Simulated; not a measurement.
# As2CaZn2, PBE: a self-consistent calculation at fixed positions

Program: an electronic-structure code (development build), plane waves with its own PAW datasets. The cell is a slab in vacuum. It was generated, and needn't be a real material.

## Input

Lengths are in Å, energies in eV and positions fractional. Keys for the starting density, mixing and convergence are left out.

```yaml
crystal:
  lattice:
    - [7.068335, 0.0, 0.0]
    - [0.014935, 6.844976, 0.0]
    - [0.0, 0.0, 17.06728388]
  atoms:
    - { symbol: As, position: [0.420446, 0.259699, 0.49802886] }
    - { symbol: As, position: [0.084129, 0.748177, 0.49804474] }
    - { symbol: Ca, position: [0.740961, 0.009895, 0.49953923] }
    - { symbol: Zn, position: [0.419811, 0.629126, 0.49920306] }
    - { symbol: Zn, position: [0.082869, 0.375289, 0.50197114] }
kpoints:
  mp_grid: { grid: [3, 3, 1], shift: [0.5, 0.0, 0.0] }
magnetization:
  spin_polarized: false
scf:
  occupations: { method: fermi_dirac }
  lower_state_search: "off"
hamiltonian:
  pseudopotentials: { kind: paw }
  xc: pbe
efield:
  axis: 3
  dipole_correction: true
  amplitude: -0.168
basis:
  ecutwfc: 420
```

## Result

- Free energy: -18164.8666 eV per cell, -3632.9733 eV per atom (its zero depends on the PAW datasets)
- Energy extrapolated to zero smearing: -18164.7729 eV per cell
- Valence electrons: 64
- k-points at the start of the run: 5
- Spin: not polarised

Electrons near each atom are the smooth valence density's integral over a sphere (radii in Å: As 1.40, Ca 1.40, Zn 1.40). The spheres may overlap, only waves up to 11 Å⁻¹ are summed, and the values aren't ionic charges.

| Atom | Electrons |
|---|---|
| As 1 | 13.91 |
| As 2 | 13.86 |
| Ca 3 | 8.31 |
| Zn 4 | 11.03 |
| Zn 5 | 11.02 |

Long-wave Fourier components of the smooth valence density, as its integral over the cell times exp(-iG·r), in electrons:

| h k l | d, Å | Re | Im |
|---|---|---|---|
| 0 0 1 | 17.067 | -62.9 | -0.26 |
| 0 0 2 | 8.534 | 60.0 | 0.52 |
| 1 0 0 | 7.068 | -0.78 | -16.2 |
| 0 1 0 | 6.845 | -8.11 | -0.30 |
| 1 0 1 | 6.530 | 0.67 | 16.2 |
| 1 0 -1 | 6.530 | 0.87 | 15.9 |
| 0 1 1 | 6.353 | 8.16 | 0.22 |
| 0 1 -1 | 6.353 | 7.90 | 0.36 |
| 0 0 3 | 5.689 | -55.7 | -0.75 |
| 1 0 2 | 5.444 | -0.55 | -15.7 |
| 1 0 -2 | 5.444 | -0.93 | -15.1 |
| 0 1 2 | 5.340 | -8.07 | -0.14 |
| 0 1 -2 | 5.340 | -7.56 | -0.40 |
| 1 1 0 | 4.923 | 0.80 | 24.4 |

This state isn't known to be the ground state.
